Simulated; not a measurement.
# SnCsTe3, a composed functional: a self-consistent calculation at fixed positions

Program: an electronic-structure code (development build), plane waves with its own PAW datasets. The cell is a known structure type with other elements put in, at an estimated volume. It was generated, and needn't be a real material.

## Input

Lengths are in Å, energies in eV and positions fractional. Keys for the starting density, mixing and convergence are left out.

```yaml
crystal:
  lattice:
    - [5.673757, 0.0, 0.0]
    - [0.0, 5.673757, 0.0]
    - [0.0, 0.0, 5.673757]
  atoms:
    - { symbol: Sn, position: [0.5, 0.5, 0.5] }
    - { symbol: Cs, position: [0.0, 0.0, 0.0] }
    - { symbol: Te, position: [0.5, 0.5, 0.0] }
    - { symbol: Te, position: [0.0, 0.5, 0.5] }
    - { symbol: Te, position: [0.5, 0.0, 0.5] }
kpoints:
  mp_grid: { grid: [3, 3, 3], shift: [0.5, 0.5, 0.5] }
magnetization:
  spin_polarized: false
scf:
  occupations: { method: cold, width: 0.0309 }
  lower_state_search: "off"
hamiltonian:
  pseudopotentials: { kind: paw }
  xc: { exchange: r2scan, correlation: pbesol }
basis:
  ecutwfc: 500
```

## Result

- Free energy: -32758.2338 eV per cell, -6551.6468 eV per atom (its zero depends on the PAW datasets)
- Energy extrapolated to zero smearing: -32758.2320 eV per cell
- Valence electrons: 71
- k-points at the start of the run: 4
- Spin: not polarised

Electrons near each atom are the smooth valence density's integral over a sphere (radii in Å: Sn 1.40, Cs 1.40, Te 1.40). The spheres may overlap, only waves up to 11 Å⁻¹ are summed, and the values aren't ionic charges.

| Atom | Electrons |
|---|---|
| Sn 1 | 12.21 |
| Cs 2 | 6.69 |
| Te 3 | 14.12 |
| Te 4 | 14.12 |
| Te 5 | 14.12 |

Long-wave Fourier components of the smooth valence density, as its integral over the cell times exp(-iG·r), in electrons:

| h k l | d, Å | Re | Im |
|---|---|---|---|
| 0 0 1 | 5.674 | -18.7 | 0.00 |
| 0 1 0 | 5.674 | -18.7 | 0.00 |
| 1 0 0 | 5.674 | -18.7 | 0.00 |
| 0 1 1 | 4.012 | 2.87 | 0.00 |
| 0 1 -1 | 4.012 | 2.87 | 0.00 |
| 1 0 1 | 4.012 | 2.87 | 0.00 |
| 1 0 -1 | 4.012 | 2.87 | 0.00 |
| 1 1 0 | 4.012 | 2.87 | 0.00 |
| 1 -1 0 | 4.012 | 2.87 | 0.00 |
| 1 1 1 | 3.276 | 25.1 | 0.00 |
| 1 1 -1 | 3.276 | 25.1 | 0.00 |
| 1 -1 1 | 3.276 | 25.1 | 0.00 |
| 1 -1 -1 | 3.276 | 25.1 | 0.00 |
| 0 0 2 | 2.837 | 37.0 | 0.00 |

This state isn't known to be the ground state.
